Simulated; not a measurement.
# Se2Sc2, PBE: a self-consistent calculation at fixed positions

Program: an electronic-structure code (development build), plane waves with its own PAW datasets. The cell is a known structure type with other elements put in, at an estimated volume, with no exact symmetry. It was generated, and needn't be a real material.

## Input

Lengths are in Å, energies in eV and positions fractional. Keys for the starting density, mixing and convergence are left out.

```yaml
crystal:
  lattice:
    - [-2.6651785, -0.01246069, 2.66463204]
    - [2.64530531, 0.04659426, 2.64475885]
    - [0.05905596, 5.45329025, 0.03413356]
  atoms:
    - { symbol: Se, position: [0.006111, 0.049319, 0.488953] }
    - { symbol: Se, position: [0.518021, 0.578345, 0.982673] }
    - { symbol: Sc, position: [0.96267, 0.030972, 0.023198] }
    - { symbol: Sc, position: [0.532024, 0.494937, 0.492246] }
kpoints:
  mp_grid: { grid: [5, 5, 4], shift: [0.5, 0.5, 0.5] }
magnetization:
  spin_polarized: false
scf:
  occupations: { method: fermi_dirac }
  lower_state_search: "off"
hamiltonian:
  pseudopotentials: { kind: paw }
  xc: pbe
basis:
  ecutwfc: 420
```

## Result

- Free energy: -15215.4165 eV per cell, -3803.8541 eV per atom (its zero depends on the PAW datasets)
- Energy extrapolated to zero smearing: -15215.3687 eV per cell
- Valence electrons: 54
- k-points at the start of the run: 50
- Spin: not polarised

Electrons near each atom are the smooth valence density's integral over a sphere (radii in Å: Se 1.40, Sc 1.40). The spheres may overlap, only waves up to 11 Å⁻¹ are summed, and the values aren't ionic charges.

| Atom | Electrons |
|---|---|
| Se 1 | 15.39 |
| Se 2 | 15.38 |
| Sc 3 | 9.80 |
| Sc 4 | 9.76 |

Long-wave Fourier components of the smooth valence density, as the integral over the cell of the density times exp(-iG·r), in electrons:

| h k l | d, Å | Re | Im |
|---|---|---|---|
| 0 0 1 | 5.452 | -0.13 | -1.22 |
| 1 0 0 | 3.769 | 0.01 | 4.23 |
| 0 1 0 | 3.740 | 0.75 | 0.37 |
| 0 1 1 | 3.120 | -8.56 | 5.24 |
| 1 0 -1 | 3.110 | -9.62 | 4.53 |
| 1 0 1 | 3.091 | -9.36 | -0.72 |
| 0 1 -1 | 3.049 | -6.46 | 10.0 |
| 0 0 2 | 2.726 | 31.5 | 2.48 |
| 1 -1 0 | 2.655 | 29.6 | 7.42 |
| 1 1 0 | 2.655 | 28.9 | -9.81 |
| 1 -1 -1 | 2.408 | -0.75 | 4.87 |
| 1 1 1 | 2.399 | -0.78 | -1.79 |
| 1 1 -1 | 2.375 | -1.43 | -0.22 |
| 1 -1 1 | 2.366 | -0.63 | 3.54 |

This state isn't known to be the ground state.
